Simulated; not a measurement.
# Sn2S4, r2SCAN: a self-consistent calculation at fixed positions

Program: an electronic-structure code (development build), plane waves with its own PAW datasets. The cell is a known structure type with other elements put in, at an estimated volume, with no exact symmetry. It was generated, and needn't be a real material.

## Input

Lengths are in Å, energies in eV and positions fractional. Keys for the starting density, mixing and convergence are left out.

```yaml
crystal:
  lattice:
    - [5.40454527, 2.99666697, 0.05210825]
    - [-1.88037846, 3.1332626, -0.01290222]
    - [3.69209238, -0.06239048, 5.34749061]
  atoms:
    - { symbol: Sn, position: [0.967468, 0.975323, 0.030242] }
    - { symbol: Sn, position: [0.532978, 0.397138, 0.968255] }
    - { symbol: S, position: [0.197879, 0.106312, 0.268751] }
    - { symbol: S, position: [0.718218, 0.523176, 0.284543] }
    - { symbol: S, position: [0.31697, 0.324448, 0.717513] }
    - { symbol: S, position: [0.820324, 0.818312, 0.722144] }
kpoints:
  mp_grid: { grid: [4, 5, 4], shift: [0.0, 0.0, 0.5] }
magnetization:
  spin_polarized: false
scf:
  occupations: { method: fermi_dirac, width: 0.0742 }
  lower_state_search: "off"
hamiltonian:
  pseudopotentials: { kind: paw }
  xc: r2scan
basis:
  ecutwfc: 500
```

## Result

- Free energy: -15701.5551 eV per cell, -2616.9259 eV per atom (its zero depends on the PAW datasets)
- Energy extrapolated to zero smearing: -15701.5549 eV per cell
- Valence electrons: 52
- k-points at the start of the run: 40
- Spin: not polarised

Electrons near each atom are the smooth valence density's integral over a sphere (radii in Å: Sn 1.40, S 1.32). The spheres may overlap, only waves up to 11 Å⁻¹ are summed, and the values aren't ionic charges.

| Atom | Electrons |
|---|---|
| Sn 1 | 12.45 |
| Sn 2 | 12.30 |
| S 3 | 5.34 |
| S 4 | 5.53 |
| S 5 | 5.31 |
| S 6 | 5.46 |

Long-wave Fourier components of the smooth valence density, as the integral over the cell of the density times exp(-iG·r), in electrons:

| h k l | d, Å | Re | Im |
|---|---|---|---|
| 1 0 1 | 5.379 | 0.20 | -0.59 |
| 0 0 1 | 5.314 | 18.9 | 0.07 |
| 1 0 0 | 5.301 | 0.65 | 4.55 |
| 0 1 -1 | 3.461 | 2.44 | -1.20 |
| 0 1 0 | 3.447 | 0.93 | -5.53 |
| 1 -1 1 | 3.192 | 9.16 | -3.23 |
| 1 1 0 | 3.098 | 11.0 | 5.30 |
| 1 0 2 | 3.096 | -1.08 | -2.97 |
| 2 0 1 | 3.088 | 10.8 | 0.80 |
| 1 0 -1 | 3.051 | 0.03 | 6.58 |
| 1 -1 2 | 2.754 | 8.17 | -3.49 |
| 1 -1 0 | 2.719 | 19.2 | -8.41 |
| 2 0 2 | 2.690 | 22.5 | -1.09 |
| 1 1 1 | 2.679 | 6.29 | 3.60 |

This state isn't known to be the ground state.
